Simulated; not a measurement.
# Te3Cu2Al2, r2SCAN: a self-consistent calculation at fixed positions

Program: an electronic-structure code (development build), plane waves with its own PAW datasets. The cell is a crystal's, with a point defect. It was generated, and needn't be a real material.

## Input

Lengths are in Å, energies in eV and positions fractional. Keys for the starting density, mixing and convergence are left out.

```yaml
crystal:
  lattice:
    - [-0.01167, 6.075369, -0.071268]
    - [6.118405, -0.01167, -0.072239]
    - [3.124712, 3.102234, -6.268145]
  atoms:
    - { symbol: Te, position: [0.406764, 0.316581, 0.746945] }
    - { symbol: Te, position: [0.8968, 0.833414, 0.750489] }
    - { symbol: Te, position: [0.154228, 0.6678, 0.225953] }
    - { symbol: Cu, position: [0.976764, 0.974356, 0.028161] }
    - { symbol: Cu, position: [0.782308, 0.236672, 0.470623] }
    - { symbol: Al, position: [0.519291, 0.54709, 0.974535] }
    - { symbol: Al, position: [0.226011, 0.73266, 0.532592] }
kpoints:
  mp_grid: { grid: [4, 4, 3], shift: [0.5, 0.5, 0.5] }
magnetization:
  spin_polarized: false
scf:
  occupations: { method: fermi_dirac }
  lower_state_search: "off"
hamiltonian:
  pseudopotentials: { kind: paw }
  xc: r2scan
basis:
  ecutwfc: 500
```

## Result

- Free energy: -35324.6305 eV per cell, -5046.3758 eV per atom (its zero depends on the PAW datasets)
- Energy extrapolated to zero smearing: -35324.5989 eV per cell
- Valence electrons: 92
- k-points at the start of the run: 24
- Spin: not polarised

Electrons near each atom are the smooth valence density's integral over a sphere (radii in Å: Te 1.40, Cu 1.40, Al 1.40). The spheres may overlap, only waves up to 11 Å⁻¹ are summed, and the values aren't ionic charges.

| Atom | Electrons |
|---|---|
| Te 1 | 14.10 |
| Te 2 | 14.41 |
| Te 3 | 14.21 |
| Cu 4 | 18.29 |
| Cu 5 | 18.15 |
| Al 6 | 2.02 |
| Al 7 | 2.03 |

Long-wave Fourier components of the smooth valence density, as its integral over the cell times exp(-iG·r), in electrons:

| h k l | d, Å | Re | Im |
|---|---|---|---|
| 0 0 1 | 6.194 | 1.84 | 8.26 |
| 0 1 1 | 5.537 | 22.1 | 24.7 |
| 1 0 1 | 5.504 | 5.29 | -25.7 |
| 0 1 0 | 5.435 | 11.4 | -1.45 |
| 1 0 0 | 5.404 | 26.1 | 7.72 |
| 1 -1 0 | 4.319 | 9.93 | -7.70 |
| 1 1 1 | 4.301 | -12.4 | -6.50 |
| 1 1 2 | 3.588 | 34.3 | -29.2 |
| 1 -1 -1 | 3.543 | 20.1 | -34.0 |
| 1 -1 1 | 3.543 | 39.5 | 25.0 |
| 1 1 0 | 3.480 | 32.9 | 33.1 |
| 0 1 2 | 3.460 | 27.7 | -22.7 |
| 1 0 2 | 3.452 | 3.52 | 17.5 |
| 0 1 -1 | 3.386 | 5.57 | 15.6 |

This state isn't known to be the ground state.
